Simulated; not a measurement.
# Br4I2Rb2Pd, PBEsol: a self-consistent calculation at fixed positions

Program: an electronic-structure code (development build), plane waves with its own PAW datasets. The cell is a crystal's, with a point defect. It was generated, and needn't be a real material.

## Input

Lengths are in Å, energies in eV and positions fractional. Keys for the starting density, mixing and convergence are left out.

```yaml
crystal:
  lattice:
    - [-4.13421, 4.402655, 4.558297]
    - [4.261879, -4.254472, 4.539176]
    - [4.002726, 4.122988, -4.420181]
  atoms:
    - { symbol: Br, position: [0.188054, 0.190506, 0.398416] }
    - { symbol: I, position: [0.217656, 0.809394, 0.016823] }
    - { symbol: Br, position: [0.794104, 0.802838, 0.594449] }
    - { symbol: Br, position: [0.783862, 0.20765, 0.001405] }
    - { symbol: Rb, position: [0.245111, 0.753878, 0.503369] }
    - { symbol: Rb, position: [0.744017, 0.253032, 0.505338] }
    - { symbol: I, position: [0.362671, 0.347176, 0.000509] }
    - { symbol: Br, position: [0.652854, 0.651097, 0.006468] }
    - { symbol: Pd, position: [0.009743, 0.997551, 0.995935] }
kpoints:
  mp_grid: { grid: [3, 3, 3], shift: [0.0, 0.0, 0.5] }
magnetization:
  spin_polarized: false
scf:
  occupations: { method: fermi_dirac }
  lower_state_search: "off"
hamiltonian:
  pseudopotentials: { kind: paw }
  xc: pbesol
total_charge: 2
basis:
  ecutwfc: 420
```

## Result

- Free energy: -39165.5470 eV per cell, -4351.7274 eV per atom (its zero depends on the PAW datasets)
- Energy extrapolated to zero smearing: -39165.3532 eV per cell
- Valence electrons: 96
- k-points at the start of the run: 14
- Spin: not polarised

Electrons near each atom are the smooth valence density's integral over a sphere (radii in Å: Br 1.40, I 1.40, Rb 1.40, Pd 1.40). The spheres may overlap, only waves up to 11 Å⁻¹ are summed, and the values aren't ionic charges.

| Atom | Electrons |
|---|---|
| Br 1 | 5.98 |
| I 2 | 15.04 |
| Br 3 | 5.98 |
| Br 4 | 5.87 |
| Rb 5 | 7.40 |
| Rb 6 | 7.41 |
| I 7 | 14.79 |
| Br 8 | 5.79 |
| Pd 9 | 17.40 |

Long-wave Fourier components of the smooth valence density, as its integral over the cell times exp(-iG·r), in electrons:

| h k l | d, Å | Re | Im |
|---|---|---|---|
| 1 0 0 | 6.322 | 11.1 | -16.1 |
| 0 1 0 | 6.204 | 15.1 | 1.10 |
| 0 1 -1 | 6.116 | 12.4 | 0.94 |
| 1 -1 0 | 6.027 | 15.6 | -8.47 |
| 1 0 -1 | 6.026 | 11.9 | -16.3 |
| 0 0 1 | 5.837 | 32.5 | -1.26 |
| 1 1 -1 | 4.545 | 24.8 | 6.59 |
| 1 -1 1 | 4.260 | 20.0 | -5.98 |
| 1 -1 -1 | 4.130 | 21.3 | -7.55 |
| 1 1 0 | 3.664 | 28.8 | 4.99 |
| 2 0 -1 | 3.633 | 14.1 | 3.34 |
| 0 2 -1 | 3.625 | 13.2 | 12.4 |
| 2 -1 0 | 3.555 | -5.59 | -1.24 |
| 1 -2 1 | 3.514 | -4.10 | 11.2 |

This state isn't known to be the ground state.
